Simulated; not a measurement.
# Mn2As2ZnFe, RPBE: a self-consistent calculation at fixed positions

Program: an electronic-structure code (development build), plane waves with its own PAW datasets. The cell is a crystal's, with a point defect. It was generated, and needn't be a real material.

## Input

Lengths are in Å, energies in eV and positions fractional. Keys for the starting density, mixing and convergence are left out.

```yaml
crystal:
  lattice:
    - [4.406752, -0.130089, -0.117544]
    - [-2.316036, 3.837773, 0.09433]
    - [-0.188461, 0.06583, 6.685559]
  atoms:
    - { symbol: Mn, position: [0.346073, 0.65136, 0.363268] }
    - { symbol: Mn, position: [0.662033, 0.314051, 0.641596] }
    - { symbol: As, position: [0.352456, 0.630773, 0.755907] }
    - { symbol: As, position: [0.623687, 0.306899, 0.230717] }
    - { symbol: Zn, position: [0.991156, 0.030665, 0.008444] }
    - { symbol: Fe, position: [0.163355, 0.050773, 0.491701] }
kpoints:
  mp_grid: { grid: [5, 5, 3], shift: [0.5, 0.5, 0.5] }
magnetization:
  spin_polarized: false
scf:
  occupations: { method: fermi_dirac }
  lower_state_search: "off"
hamiltonian:
  pseudopotentials: { kind: paw }
  xc: rpbe
basis:
  ecutwfc: 420
```

## Result

- Free energy: -25337.1899 eV per cell, -4222.8650 eV per atom (its zero depends on the PAW datasets)
- Energy extrapolated to zero smearing: -25337.0182 eV per cell
- Valence electrons: 88
- k-points at the start of the run: 38
- Spin: not polarised

Electrons near each atom are the smooth valence density's integral over a sphere (radii in Å: Mn 1.40, As 1.40, Zn 1.40, Fe 1.40). The spheres may overlap, only waves up to 11 Å⁻¹ are summed, and the values aren't ionic charges.

| Atom | Electrons |
|---|---|
| Mn 1 | 14.33 |
| Mn 2 | 14.56 |
| As 3 | 13.96 |
| As 4 | 14.00 |
| Zn 5 | 10.88 |
| Fe 6 | 15.81 |

Long-wave Fourier components of the smooth valence density, as its integral over the cell times exp(-iG·r), in electrons:

| h k l | d, Å | Re | Im |
|---|---|---|---|
| 0 0 1 | 6.677 | -19.4 | -0.99 |
| 1 -1 0 | 3.898 | 1.34 | -3.81 |
| 0 1 0 | 3.767 | -1.86 | -9.40 |
| 1 0 0 | 3.704 | -11.8 | -11.2 |
| 1 -1 -1 | 3.452 | 11.2 | 8.87 |
| 0 0 2 | 3.339 | -4.03 | -1.31 |
| 0 1 1 | 3.305 | 0.03 | -1.39 |
| 1 0 -1 | 3.291 | 7.88 | 10.9 |
| 1 -1 1 | 3.286 | -0.38 | 7.53 |
| 0 1 -1 | 3.258 | 6.74 | 4.78 |
| 1 0 1 | 3.189 | 10.3 | 11.8 |
| 1 -1 -2 | 2.610 | 40.2 | -8.37 |
| 1 0 -2 | 2.527 | 7.65 | -8.30 |
| 0 1 2 | 2.520 | 9.47 | -3.72 |

This state isn't known to be the ground state.
